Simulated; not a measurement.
# VF6Cs2Bi, r2SCAN: a self-consistent calculation at fixed positions

Program: an electronic-structure code (development build), plane waves with its own PAW datasets. The cell is a known structure type with other elements put in, then strained and with its atoms displaced. It was generated, and needn't be a real material.

## Input

Lengths are in Å, energies in eV and positions fractional. Keys for the starting density, mixing and convergence are left out.

```yaml
crystal:
  lattice:
    - [0.019097, 4.768142, 4.810214]
    - [4.663227, 0.104064, 4.725246]
    - [4.70358, 4.723527, 0.063712]
  atoms:
    - { symbol: V, position: [0.023689, 0.99325, 0.967122] }
    - { symbol: F, position: [0.802793, 0.19903, 0.211974] }
    - { symbol: F, position: [0.218722, 0.805466, 0.202254] }
    - { symbol: F, position: [0.207728, 0.782913, 0.787891] }
    - { symbol: F, position: [0.78331, 0.228076, 0.791284] }
    - { symbol: F, position: [0.201462, 0.209993, 0.804138] }
    - { symbol: F, position: [0.791549, 0.779679, 0.220626] }
    - { symbol: Cs, position: [0.26166, 0.243191, 0.243013] }
    - { symbol: Cs, position: [0.748747, 0.768062, 0.748095] }
    - { symbol: Bi, position: [0.51087, 0.494016, 0.515832] }
kpoints:
  mp_grid: { grid: [4, 4, 4], shift: [0.0, 0.5, 0.5] }
magnetization:
  spin_polarized: false
scf:
  occupations: { method: fermi_dirac }
  lower_state_search: "off"
hamiltonian:
  pseudopotentials: { kind: paw }
  xc: r2scan
basis:
  ecutwfc: 500
```

## Result

- Free energy: -31565.0895 eV per cell, -3156.5089 eV per atom (its zero depends on the PAW datasets)
- Energy extrapolated to zero smearing: -31564.8526 eV per cell
- Valence electrons: 88
- k-points at the start of the run: 32
- Spin: not polarised

Electrons near each atom are the smooth valence density's integral over a sphere (radii in Å: V 1.40, F 0.96, Cs 1.40, Bi 1.40). The spheres may overlap, only waves up to 11 Å⁻¹ are summed, and the values aren't ionic charges.

| Atom | Electrons |
|---|---|
| V 1 | 12.73 |
| F 2 | 6.69 |
| F 3 | 6.69 |
| F 4 | 6.75 |
| F 5 | 6.71 |
| F 6 | 6.73 |
| F 7 | 6.69 |
| Cs 8 | 6.68 |
| Cs 9 | 6.68 |
| Bi 10 | 12.60 |

Long-wave Fourier components of the smooth valence density, as its integral over the cell times exp(-iG·r), in electrons:

| h k l | d, Å | Re | Im |
|---|---|---|---|
| 1 1 1 | 5.500 | 7.24 | 2.23 |
| 1 0 0 | 5.469 | 8.57 | -0.74 |
| 0 0 1 | 5.402 | 9.15 | 3.01 |
| 0 1 0 | 5.340 | 9.40 | -0.09 |
| 1 1 0 | 4.734 | 24.7 | -2.41 |
| 1 0 1 | 4.692 | 24.5 | -2.53 |
| 0 1 1 | 4.673 | 24.5 | -0.46 |
| 2 1 1 | 3.386 | 15.9 | -1.77 |
| 1 0 -1 | 3.334 | 15.8 | -4.12 |
| 1 1 2 | 3.333 | 15.1 | -0.20 |
| 1 2 1 | 3.318 | 14.9 | -3.31 |
| 1 -1 0 | 3.290 | 15.5 | -2.80 |
| 0 1 -1 | 3.281 | 15.4 | 0.11 |
| 2 1 0 | 2.874 | -2.16 | -2.12 |

This state isn't known to be the ground state.
